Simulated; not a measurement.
# Si2Lu2Au2, r2SCAN: a self-consistent calculation at fixed positions

Program: an electronic-structure code (development build), plane waves with its own PAW datasets. The cell is a known structure type with other elements put in, at an estimated volume. It was generated, and needn't be a real material.

## Input

Lengths are in Å, energies in eV and positions fractional. Keys for the starting density, mixing and convergence are left out.

```yaml
crystal:
  lattice:
    - [4.292489, 0.0, 0.0]
    - [-2.146244, 3.717408, 0.0]
    - [0.0, 0.0, 6.97565]
  atoms:
    - { symbol: Si, position: [0.3333, 0.6667, 0.2886] }
    - { symbol: Si, position: [0.6666, 0.3333, 0.7886] }
    - { symbol: Lu, position: [0.0, 0.0, 0.9941] }
    - { symbol: Lu, position: [0.0, 0.0, 0.4941] }
    - { symbol: Au, position: [0.3333, 0.6667, 0.7] }
    - { symbol: Au, position: [0.6666, 0.3333, 0.2] }
kpoints:
  mp_grid: { grid: [5, 5, 3], shift: [0.0, 0.0, 0.5] }
magnetization:
  spin_polarized: false
scf:
  occupations: { method: gaussian, width: 0.1425 }
  lower_state_search: "off"
hamiltonian:
  pseudopotentials: { kind: paw }
  xc: r2scan
basis:
  ecutwfc: 500
```

## Result

- Free energy: -57097.4558 eV per cell, -9516.2426 eV per atom (its zero depends on the PAW datasets)
- Energy extrapolated to zero smearing: -57097.4486 eV per cell
- Valence electrons: 96
- k-points at the start of the run: 24
- Spin: not polarised

Electrons near each atom are the smooth valence density's integral over a sphere (radii in Å: Si 1.40, Lu 1.40, Au 1.40). The spheres may overlap, only waves up to 11 Å⁻¹ are summed, and the values aren't ionic charges.

| Atom | Electrons |
|---|---|
| Si 1 | 3.52 |
| Si 2 | 3.52 |
| Lu 3 | 22.96 |
| Lu 4 | 22.96 |
| Au 5 | 18.16 |
| Au 6 | 18.16 |

Long-wave Fourier components of the smooth valence density, as the integral over the cell of the density times exp(-iG·r), in electrons:

| h k l | d, Å | Re | Im |
|---|---|---|---|
| 0 1 0 | 3.717 | 22.8 | 0.00 |
| 1 0 0 | 3.717 | 22.8 | 0.00 |
| 1 -1 0 | 3.717 | 22.8 | 0.00 |
| 0 0 2 | 3.488 | 13.1 | -11.2 |
| 0 1 1 | 3.281 | -18.5 | -7.38 |
| 0 1 -1 | 3.281 | 18.5 | -7.38 |
| 1 0 1 | 3.281 | 18.5 | 7.39 |
| 1 0 -1 | 3.281 | -18.5 | 7.37 |
| 1 -1 1 | 3.281 | -18.5 | -7.39 |
| 1 -1 -1 | 3.281 | 18.5 | -7.37 |
| 0 1 2 | 2.544 | 39.2 | 7.77 |
| 0 1 -2 | 2.544 | 39.2 | -7.77 |
| 1 0 2 | 2.544 | 39.2 | 7.77 |
| 1 0 -2 | 2.544 | 39.2 | -7.77 |

This state isn't known to be the ground state.
